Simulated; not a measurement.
# Cd2Cl8PdRb2, PBE: a self-consistent calculation at fixed positions

Program: an electronic-structure code (development build), plane waves with its own PAW datasets. The cell is a known structure type with other elements put in, at an estimated volume. It was generated, and needn't be a real material.

## Input

Lengths are in Å, energies in eV and positions fractional. Keys for the starting density, mixing and convergence are left out.

```yaml
crystal:
  lattice:
    - [5.654145, 3.367724, 0.0]
    - [5.654145, -3.367724, 0.0]
    - [3.315997, 0.0, -9.130452]
  atoms:
    - { symbol: Cd, position: [0.1336, 0.1336, 0.6018] }
    - { symbol: Cd, position: [0.8664, 0.8664, 0.3982] }
    - { symbol: Cl, position: [0.9191, 0.9191, 0.691] }
    - { symbol: Cl, position: [0.0809, 0.0809, 0.309] }
    - { symbol: Cl, position: [0.8981, 0.3693, 0.865] }
    - { symbol: Cl, position: [0.6307, 0.1019, 0.135] }
    - { symbol: Cl, position: [0.1019, 0.6307, 0.135] }
    - { symbol: Cl, position: [0.3693, 0.8981, 0.865] }
    - { symbol: Pd, position: [0.0, 0.0, 0.0] }
    - { symbol: Rb, position: [0.3732, 0.3732, 0.8335] }
    - { symbol: Rb, position: [0.6268, 0.6268, 0.1665] }
    - { symbol: Cl, position: [0.3472, 0.3472, 0.499] }
    - { symbol: Cl, position: [0.6528, 0.6528, 0.501] }
kpoints:
  mp_grid: { grid: [3, 3, 2], shift: [0.0, 0.0, 0.5] }
magnetization:
  spin_polarized: false
scf:
  occupations: { method: fermi_dirac }
  lower_state_search: "off"
hamiltonian:
  pseudopotentials: { kind: paw }
  xc: pbe
total_charge: 1
basis:
  ecutwfc: 420
```

## Result

- Free energy: -38671.5284 eV per cell, -2974.7330 eV per atom (its zero depends on the PAW datasets)
- Energy extrapolated to zero smearing: -38671.3817 eV per cell
- Valence electrons: 131
- k-points at the start of the run: 6
- Spin: not polarised

Electrons near each atom are the smooth valence density's integral over a sphere (radii in Å: Cd 1.40, Cl 1.28, Pd 1.40, Rb 1.40). The spheres may overlap, only waves up to 11 Å⁻¹ are summed, and the values aren't ionic charges.

| Atom | Electrons |
|---|---|
| Cd 1 | 18.74 |
| Cd 2 | 18.74 |
| Cl 3 | 6.21 |
| Cl 4 | 6.21 |
| Cl 5 | 6.22 |
| Cl 6 | 6.22 |
| Cl 7 | 6.22 |
| Cl 8 | 6.22 |
| Pd 9 | 17.40 |
| Rb 10 | 7.46 |
| Rb 11 | 7.46 |
| Cl 12 | 6.22 |
| Cl 13 | 6.22 |

Long-wave Fourier components of the smooth valence density, as its integral over the cell times exp(-iG·r), in electrons:

| h k l | d, Å | Re | Im |
|---|---|---|---|
| 0 0 1 | 9.130 | -5.87 | 0.00 |
| 0 1 0 | 5.689 | 34.1 | 0.00 |
| 1 0 0 | 5.689 | 34.1 | 0.00 |
| 1 1 1 | 5.477 | 35.1 | 0.00 |
| 1 1 0 | 5.314 | 10.9 | 0.00 |
| 0 1 1 | 5.281 | 15.5 | 0.00 |
| 1 0 1 | 5.281 | 15.5 | 0.00 |
| 0 0 2 | 4.565 | 18.0 | 0.00 |
| 0 1 -1 | 4.476 | -22.1 | 0.00 |
| 1 0 -1 | 4.476 | -22.1 | 0.00 |
| 1 1 2 | 4.255 | -9.13 | 0.00 |
| 1 1 -1 | 4.033 | 1.06 | 0.00 |
| 0 1 2 | 3.928 | 0.99 | 0.00 |
| 1 0 2 | 3.928 | 0.99 | 0.00 |

This state isn't known to be the ground state.
